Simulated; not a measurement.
# Y4Na4O8, a composed functional: a self-consistent calculation at fixed positions

Program: an electronic-structure code (development build), plane waves with its own PAW datasets. The cell is disordered. It was generated, and needn't be a real material.

## Input

Lengths are in Å, energies in eV and positions fractional. Keys for the starting density, mixing and convergence are left out.

```yaml
crystal:
  lattice:
    - [5.446647, -0.830389, -0.030444]
    - [1.040969, 6.630636, -0.113807]
    - [0.177561, 2.247222, 6.303103]
  atoms:
    - { symbol: "Y", position: [0.197634, 0.269426, 0.956859] }
    - { symbol: "Y", position: [0.824741, 0.721889, 0.888363] }
    - { symbol: Na, position: [0.322955, 0.8657, 0.889079] }
    - { symbol: Na, position: [0.628621, 0.075716, 0.251034] }
    - { symbol: "Y", position: [0.691803, 0.194688, 0.788684] }
    - { symbol: "Y", position: [0.236756, 0.627833, 0.335469] }
    - { symbol: O, position: [0.924168, 0.376617, 0.281498] }
    - { symbol: O, position: [0.302341, 0.258555, 0.617972] }
    - { symbol: O, position: [0.499925, 0.510833, 0.790944] }
    - { symbol: O, position: [0.588972, 0.323314, 0.424493] }
    - { symbol: Na, position: [0.74275, 0.625417, 0.491407] }
    - { symbol: Na, position: [0.029456, 0.05689, 0.526645] }
    - { symbol: O, position: [0.360491, 0.320415, 0.266015] }
    - { symbol: O, position: [0.807156, 0.35606, 0.042414] }
    - { symbol: O, position: [0.241115, 0.992724, 0.279923] }
    - { symbol: O, position: [0.660511, 0.499039, 0.203483] }
kpoints:
  mp_grid: { grid: [3, 3, 3], shift: [0.0, 0.5, 0.0] }
magnetization:
  spin_polarized: false
scf:
  occupations: { method: fermi_dirac, width: 0.0194 }
  lower_state_search: "off"
hamiltonian:
  pseudopotentials: { kind: paw }
  xc: { exchange: rpw86, correlation: pbe }
basis:
  ecutwfc: 420
```

## Result

- Free energy: -26102.2477 eV per cell, -1631.3905 eV per atom (its zero depends on the PAW datasets)
- Energy extrapolated to zero smearing: -26102.2415 eV per cell
- Valence electrons: 128
- k-points at the start of the run: 14
- Spin: not polarised

Electrons near each atom are the smooth valence density's integral over a sphere (radii in Å: Y 1.40, Na 1.40, O 0.95). The spheres may overlap, only waves up to 11 Å⁻¹ are summed, and the values aren't ionic charges.

| Atom | Electrons |
|---|---|
| Y 1 | 8.98 |
| Y 2 | 8.98 |
| Na 3 | 8.55 |
| Na 4 | 8.64 |
| Y 5 | 9.10 |
| Y 6 | 8.82 |
| O 7 | 5.52 |
| O 8 | 5.58 |
| O 9 | 5.58 |
| O 10 | 5.57 |
| Na 11 | 8.56 |
| Na 12 | 8.64 |
| O 13 | 5.57 |
| O 14 | 5.65 |
| O 15 | 5.59 |
| O 16 | 5.59 |

Long-wave Fourier components of the smooth valence density, as the integral over the cell of the density times exp(-iG·r), in electrons:

| h k l | d, Å | Re | Im |
|---|---|---|---|
| 0 1 0 | 6.360 | -9.32 | -20.4 |
| 0 0 1 | 6.339 | -0.36 | -9.53 |
| 1 0 0 | 5.507 | -8.64 | 4.11 |
| 0 1 1 | 5.445 | -5.61 | 7.22 |
| 1 0 -1 | 4.226 | -0.07 | 0.30 |
| 1 1 0 | 4.194 | 5.19 | -8.48 |
| 1 -1 0 | 4.133 | 6.01 | -17.1 |
| 1 0 1 | 4.091 | -3.03 | 0.88 |
| 0 1 -1 | 3.908 | 5.65 | -3.79 |
| 1 -1 -1 | 3.902 | -9.99 | -10.1 |
| 1 1 1 | 3.842 | -5.68 | -5.03 |
| 0 2 1 | 3.296 | -7.80 | 1.83 |
| 0 1 2 | 3.288 | -11.3 | 4.55 |
| 1 1 -1 | 3.232 | -5.99 | -5.26 |

This state isn't known to be the ground state.
